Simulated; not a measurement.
# HoC2, a composed functional: a self-consistent calculation at fixed positions

Program: an electronic-structure code (development build), plane waves with its own PAW datasets. The cell is a slab in vacuum. It was generated, and needn't be a real material.

## Input

Lengths are in Å, energies in eV and positions fractional. Keys for the starting density, mixing and convergence are left out.

```yaml
crystal:
  lattice:
    - [3.497157, 0.0, 0.0]
    - [0.044047, 3.388149, 0.0]
    - [0.0, 0.0, 19.21710278]
  atoms:
    - { symbol: Ho, position: [0.985402, 0.647277, 0.55768567] }
    - { symbol: C, position: [0.470604, 0.551208, 0.44231433] }
    - { symbol: C, position: [0.52963, 0.130493, 0.5109481] }
kpoints:
  mp_grid: { grid: [5, 5, 1], shift: [0.0, 0.0, 0.0] }
magnetization:
  spin_polarized: false
scf:
  occupations: { method: fermi_dirac }
  lower_state_search: "off"
hamiltonian:
  pseudopotentials: { kind: paw }
  xc: { exchange: pbe, correlation: lda }
efield:
  axis: 3
  dipole_correction: true
  amplitude: 0.234
basis:
  ecutwfc: 420
```

## Result

- Free energy: -11901.1882 eV per cell, -3967.0627 eV per atom (its zero depends on the PAW datasets)
- Energy extrapolated to zero smearing: -11900.8561 eV per cell
- Valence electrons: 29
- k-points at the start of the run: 13
- Spin: not polarised

Electrons near each atom are the smooth valence density's integral over a sphere (radii in Å: Ho 1.40, C 1.06). The spheres may overlap, only waves up to 11 Å⁻¹ are summed, and the values aren't ionic charges.

| Atom | Electrons |
|---|---|
| Ho 1 | 18.99 |
| C 2 | 3.08 |
| C 3 | 3.46 |

Long-wave Fourier components of the smooth valence density, as the integral over the cell of the density times exp(-iG·r), in electrons:

| h k l | d, Å | Re | Im |
|---|---|---|---|
| 0 0 1 | 19.217 | -27.0 | 6.11 |
| 0 0 2 | 9.609 | 21.5 | -11.1 |
| 0 0 3 | 6.406 | -13.8 | 14.1 |
| 0 0 4 | 4.804 | 5.65 | -15.0 |
| 0 0 5 | 3.843 | 1.71 | 13.8 |
| 1 0 0 | 3.497 | 9.61 | 1.41 |
| 1 0 1 | 3.440 | -9.47 | 4.51 |
| 1 0 -1 | 3.440 | -8.09 | -7.20 |
| 0 1 0 | 3.388 | -9.27 | 10.5 |
| 0 1 1 | 3.337 | 4.85 | -11.7 |
| 0 1 -1 | 3.337 | 12.1 | -7.51 |
| 1 0 2 | 3.286 | 7.74 | -9.50 |
| 1 0 -2 | 3.286 | 5.22 | 11.8 |
| 0 0 6 | 3.203 | -7.24 | -11.0 |

This state isn't known to be the ground state. Spin polarisation was switched off, and a magnetic state may lie much lower.
